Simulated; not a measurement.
# ICo2In9, PBE: a self-consistent calculation at fixed positions

Program: an electronic-structure code (development build), plane waves with its own PAW datasets. The cell is a known structure type with other elements put in, then strained and with its atoms displaced. It was generated, and needn't be a real material.

## Input

Lengths are in Å, energies in eV and positions fractional. Keys for the starting density, mixing and convergence are left out.

```yaml
crystal:
  lattice:
    - [4.557728, 7.904085, 0.00246]
    - [-4.547213, 7.898014, -0.001561]
    - [0.001938, 0.00025, 4.374581]
  atoms:
    - { symbol: I, position: [0.993986, 0.987571, 0.988722] }
    - { symbol: Co, position: [0.286, 0.360843, 0.039057] }
    - { symbol: Co, position: [0.634179, 0.708455, 0.020353] }
    - { symbol: In, position: [0.216707, 0.174829, 0.45466] }
    - { symbol: In, position: [0.800945, 0.418677, 0.406497] }
    - { symbol: In, position: [0.565776, 0.207121, 0.521806] }
    - { symbol: In, position: [0.796013, 0.797054, 0.516853] }
    - { symbol: In, position: [0.192034, 0.55743, 0.527257] }
    - { symbol: In, position: [0.439329, 0.791263, 0.490116] }
    - { symbol: In, position: [0.993983, 0.505692, 0.042963] }
    - { symbol: In, position: [0.45677, 0.495625, 0.084882] }
    - { symbol: In, position: [0.530048, 0.977669, 0.977213] }
kpoints:
  mp_grid: { grid: [3, 3, 4], shift: [0.0, 0.0, 0.0] }
magnetization:
  spin_polarized: false
scf:
  occupations: { method: fermi_dirac }
  lower_state_search: "off"
hamiltonian:
  pseudopotentials: { kind: paw }
  xc: pbe
basis:
  ecutwfc: 420
```

## Result

- Free energy: -68143.1085 eV per cell, -5678.5924 eV per atom (its zero depends on the PAW datasets)
- Energy extrapolated to zero smearing: -68142.9917 eV per cell
- Valence electrons: 168
- k-points at the start of the run: 19
- Spin: not polarised

Electrons near each atom are the smooth valence density's integral over a sphere (radii in Å: I 1.40, Co 1.39, In 1.40). The spheres may overlap, only waves up to 11 Å⁻¹ are summed, and the values aren't ionic charges.

| Atom | Electrons |
|---|---|
| I 1 | 15.02 |
| Co 2 | 16.77 |
| Co 3 | 16.80 |
| In 4 | 11.35 |
| In 5 | 11.36 |
| In 6 | 11.38 |
| In 7 | 11.39 |
| In 8 | 11.48 |
| In 9 | 11.44 |
| In 10 | 11.62 |
| In 11 | 11.49 |
| In 12 | 11.73 |

Long-wave Fourier components of the smooth valence density, as its integral over the cell times exp(-iG·r), in electrons:

| h k l | d, Å | Re | Im |
|---|---|---|---|
| 1 1 0 | 7.901 | -29.1 | 4.47 |
| 1 0 0 | 7.894 | -18.0 | -3.33 |
| 0 1 0 | 7.885 | -17.2 | 5.41 |
| 2 1 0 | 4.562 | 26.6 | 4.65 |
| 1 2 0 | 4.557 | 25.7 | -11.5 |
| 1 -1 0 | 4.553 | 23.5 | 16.3 |
| 0 0 1 | 4.375 | 13.2 | -15.4 |
| 2 2 0 | 3.950 | -1.40 | 4.00 |
| 2 0 0 | 3.947 | 6.12 | -4.70 |
| 0 2 0 | 3.942 | 7.44 | 10.6 |
| 1 0 1 | 3.828 | -2.49 | -0.05 |
| 1 1 1 | 3.827 | -11.6 | 3.39 |
| 1 1 -1 | 3.827 | 4.25 | 1.41 |
| 0 1 -1 | 3.826 | 1.30 | -9.13 |

This state isn't known to be the ground state.
